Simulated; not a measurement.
# V2Cl6, r2SCAN: a self-consistent calculation at fixed positions

Program: an electronic-structure code (development build), plane waves with its own PAW datasets. The cell is a crystal's, with a point defect. It was generated, and needn't be a real material. It carries a charge of -1 e.

## Input

Lengths are in Å, energies in eV and positions fractional. Keys for the starting density, mixing and convergence are left out.

```yaml
crystal:
  lattice:
    - [2.975014, 5.200531, 0.016284]
    - [-3.1144, 5.281006, 0.141738]
    - [-3.188551, 1.87487, 5.759564]
  atoms:
    - { symbol: V, position: [0.3352, 0.333741, 0.996269], spin: 2.0 }
    - { symbol: Cl, position: [0.663972, 0.664833, 0.00745], spin: 0.0 }
    - { symbol: Cl, position: [0.076742, 0.167279, 0.234727], spin: 0.0 }
    - { symbol: V, position: [0.748302, 0.841432, 0.229753], spin: 2.0 }
    - { symbol: Cl, position: [0.414399, 0.501745, 0.236416], spin: 0.0 }
    - { symbol: Cl, position: [0.926951, 0.816409, 0.759635], spin: 0.0 }
    - { symbol: Cl, position: [0.262833, 0.149541, 0.767654], spin: 0.0 }
    - { symbol: Cl, position: [0.58042, 0.48797, 0.76968], spin: 0.0 }
kpoints:
  mp_grid: { grid: [4, 4, 3], shift: [0.0, 0.0, 0.0] }
magnetization:
  spin_polarized: true
scf:
  occupations: { method: tetrahedron }
hamiltonian:
  pseudopotentials: { kind: paw }
  xc: r2scan
total_charge: -1
basis:
  ecutwfc: 500
```

## Result

- Free energy: -12331.8221 eV per cell, -1541.4778 eV per atom (its zero depends on the PAW datasets)
- Valence electrons: 69
- k-points at the start of the run: 26
- Spin: collinear
- Total spin moment of the cell: about 5.0 μB

Electrons near each atom are the smooth valence density's integral over a sphere (radii in Å: V 1.40, Cl 1.28). The spheres may overlap, only waves up to 11 Å⁻¹ are summed, and the values aren't ionic charges. The spin moments are the program's own, from other spheres that don't overlap.

| Atom | Electrons | Spin moment, μB |
|---|---|---|
| V 1 | 12.27 | 2.13 |
| Cl 2 | 6.38 | -0.65 |
| Cl 3 | 6.28 | -0.12 |
| V 4 | 11.82 | 2.84 |
| Cl 5 | 6.27 | -0.17 |
| Cl 6 | 6.29 | -0.12 |
| Cl 7 | 6.28 | -0.16 |
| Cl 8 | 6.33 | 0.02 |

Long-wave Fourier components of the smooth valence density, as the integral over the cell of the density times exp(-iG·r), in electrons:

| h k l | d, Å | Re | Im |
|---|---|---|---|
| 0 0 1 | 5.665 | 21.0 | -5.10 |
| 0 1 1 | 5.153 | -3.33 | -7.25 |
| 1 1 0 | 4.964 | -11.7 | 7.88 |
| 1 0 0 | 4.947 | -8.60 | 0.26 |
| 1 1 1 | 4.519 | -6.07 | 8.91 |
| 1 0 -1 | 4.479 | -13.9 | -3.50 |
| 0 1 0 | 4.409 | -4.62 | -0.36 |
| 0 1 2 | 3.406 | -6.82 | -9.69 |
| 1 0 1 | 3.258 | -1.08 | -3.55 |
| 1 1 -1 | 3.253 | -8.78 | 0.52 |
| 1 2 1 | 3.062 | -1.76 | 3.33 |
| 1 -1 -1 | 3.042 | -0.86 | 4.82 |
| 2 1 0 | 2.996 | -1.14 | -4.61 |
| 1 1 2 | 2.891 | -1.19 | 2.86 |

This state isn't known to be the ground state.
